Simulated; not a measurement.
# Ta2O5, PBE: a self-consistent calculation at fixed positions

Program: an electronic-structure code (development build), plane waves with its own PAW datasets. The cell is strained, with displaced atoms. It was generated, and needn't be a real material.

## Input

Lengths are in Å, energies in eV and positions fractional. Keys for the starting density, mixing and convergence are left out.

```yaml
crystal:
  lattice:
    - [2.55781979, 2.23002873, 0.02717947]
    - [2.62820013, -2.30828868, -0.02386049]
    - [1.81097947, -0.08777893, -5.43186997]
  atoms:
    - { symbol: Ta, position: [0.22696645, 0.20817833, 0.73681684] }
    - { symbol: Ta, position: [0.8111327, 0.77662831, 0.26703802] }
    - { symbol: O, position: [0.36019617, 0.01843085, 0.07967557] }
    - { symbol: O, position: [0.97252835, 0.64988505, 0.91733228] }
    - { symbol: O, position: [0.79020439, 0.41501955, 0.67187145] }
    - { symbol: O, position: [0.61880003, 0.19205488, 0.31062134] }
    - { symbol: O, position: [0.22462406, 0.78837754, 0.48327498] }
kpoints:
  mp_grid: { grid: [6, 5, 4], shift: [0.0, 0.5, 0.0] }
magnetization:
  spin_polarized: false
scf:
  occupations: { method: gaussian, width: 0.2829 }
  lower_state_search: "off"
hamiltonian:
  pseudopotentials: { kind: paw }
  xc: pbe
basis:
  ecutwfc: 420
```

## Result

- Free energy: -22699.0149 eV per cell, -3242.7164 eV per atom (its zero depends on the PAW datasets)
- Energy extrapolated to zero smearing: -22699.0138 eV per cell
- Valence electrons: 56
- k-points at the start of the run: 62
- Spin: not polarised

Electrons near each atom are the smooth valence density's integral over a sphere (radii in Å: Ta 1.40, O 0.95). The spheres may overlap, only waves up to 11 Å⁻¹ are summed, and the values aren't ionic charges.

| Atom | Electrons |
|---|---|
| Ta 1 | 12.43 |
| Ta 2 | 12.91 |
| O 3 | 5.87 |
| O 4 | 5.81 |
| O 5 | 6.13 |
| O 6 | 6.21 |
| O 7 | 5.89 |

Long-wave Fourier components of the smooth valence density, as its integral over the cell times exp(-iG·r), in electrons:

| h k l | d, Å | Re | Im |
|---|---|---|---|
| 0 0 1 | 5.432 | -2.31 | -0.75 |
| 0 1 0 | 3.372 | 3.79 | 1.30 |
| 1 0 0 | 3.299 | 3.84 | -0.20 |
| 0 1 1 | 3.220 | 11.5 | -7.35 |
| 1 0 1 | 3.101 | 10.1 | 4.87 |
| 0 0 2 | 2.716 | -8.09 | 0.66 |
| 0 1 -1 | 2.606 | -6.08 | 8.02 |
| 1 0 -1 | 2.603 | -6.41 | -6.82 |
| 1 1 1 | 2.565 | -0.38 | -0.60 |
| 1 1 0 | 2.460 | -7.97 | 0.24 |
| 0 1 2 | 2.406 | -4.29 | 7.44 |
| 1 0 2 | 2.332 | -2.52 | -5.66 |
| 1 -1 0 | 2.268 | -3.90 | -13.2 |
| 1 1 2 | 2.201 | -3.23 | -0.71 |

This state isn't known to be the ground state.
